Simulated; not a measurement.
# SbNi2Li3O6, a composed functional +U: a self-consistent calculation at fixed positions

Program: an electronic-structure code (development build), plane waves with its own PAW datasets. The cell is a slab in vacuum. It was generated, and needn't be a real material.

## Input

Lengths are in Å, energies in eV and positions fractional. Keys for the starting density, mixing and convergence are left out.

```yaml
crystal:
  lattice:
    - [4.99913, 0.0, 0.0]
    - [0.820141, -5.078602, 0.0]
    - [0.0, 0.0, 20.90146343]
  atoms:
    - { symbol: Sb, position: [0.166893, 0.315159, 0.52722619] }
    - { symbol: Ni, position: [0.250438, 0.708621, 0.59332991], spin: 2.0 }
    - { symbol: Ni, position: [0.111386, 0.802379, 0.46250739], spin: 2.0 }
    - { symbol: Li, position: [0.679444, 0.085091, 0.56379544] }
    - { symbol: Li, position: [0.575196, 0.554529, 0.50016881] }
    - { symbol: Li, position: [0.512146, 0.078985, 0.43299857] }
    - { symbol: O, position: [0.834508, 0.170046, 0.49397374] }
    - { symbol: O, position: [0.416369, 0.447901, 0.57761364] }
    - { symbol: O, position: [0.803138, 0.681005, 0.40667009] }
    - { symbol: O, position: [0.381547, 0.888892, 0.51384241] }
    - { symbol: O, position: [0.276127, 0.395604, 0.43812128] }
    - { symbol: O, position: [0.975087, 0.692957, 0.54190101] }
kpoints:
  mp_grid: { grid: [4, 4, 1], shift: [0.5, 0.5, 0.0] }
magnetization:
  spin_polarized: true
scf:
  occupations: { method: fermi_dirac, width: 0.0122 }
hamiltonian:
  pseudopotentials: { kind: paw }
  xc: { exchange: b88, correlation: lda }
  hubbard: { projectors: atomic, sites: [{ species: Ni, l: d, u_eff: 5.52 }] }
efield:
  axis: 3
  dipole_correction: true
  amplitude: -0.007
basis:
  ecutwfc: 420
```

## Result

- Free energy: -22390.4934 eV per cell, -1865.8745 eV per atom (its zero depends on the PAW datasets)
- Energy extrapolated to zero smearing: -22390.4933 eV per cell
- Valence electrons: 96
- k-points at the start of the run: 8
- Spin: collinear
- Total spin moment of the cell: about 5.0 μB

Electrons near each atom are the smooth valence density's integral over a sphere (radii in Å: Sb 1.40, Ni 1.38, Li 1.40, O 0.95). The spheres may overlap, only waves up to 11 Å⁻¹ are summed, and the values aren't ionic charges. The spin moments are the program's own, from other spheres that don't overlap.

| Atom | Electrons | Spin moment, μB |
|---|---|---|
| Sb 1 | 13.84 | 0.00 |
| Ni 2 | 19.46 | 1.17 |
| Ni 3 | 17.86 | 1.51 |
| Li 4 | 3.56 | 0.00 |
| Li 5 | 3.70 | 0.00 |
| Li 6 | 3.16 | 0.01 |
| O 7 | 5.71 | 0.05 |
| O 8 | 6.19 | 0.09 |
| O 9 | 5.34 | 0.90 |
| O 10 | 5.77 | 0.15 |
| O 11 | 5.66 | 0.10 |
| O 12 | 5.83 | 0.19 |

Long-wave Fourier components of the smooth valence density, as the integral over the cell of the density times exp(-iG·r), in electrons:

| h k l | d, Å | Re | Im |
|---|---|---|---|
| 0 0 1 | 20.901 | -88.6 | 7.15 |
| 0 0 2 | 10.451 | 68.8 | -11.6 |
| 0 0 3 | 6.967 | -42.6 | 11.7 |
| 0 0 4 | 5.225 | 17.3 | -7.76 |
| 0 1 0 | 5.079 | -9.00 | 21.8 |
| 1 0 0 | 4.935 | 12.9 | -33.9 |
| 0 1 1 | 4.935 | 4.58 | -22.4 |
| 0 1 -1 | 4.935 | 9.84 | -14.6 |
| 1 0 1 | 4.803 | -3.04 | 27.7 |
| 1 0 -1 | 4.803 | -22.6 | 34.2 |
| 0 1 2 | 4.568 | 1.06 | 16.9 |
| 0 1 -2 | 4.568 | -6.05 | 2.97 |
| 1 0 2 | 4.463 | -3.05 | -17.3 |
| 1 0 -2 | 4.463 | 28.0 | -28.6 |

This state isn't known to be the ground state.
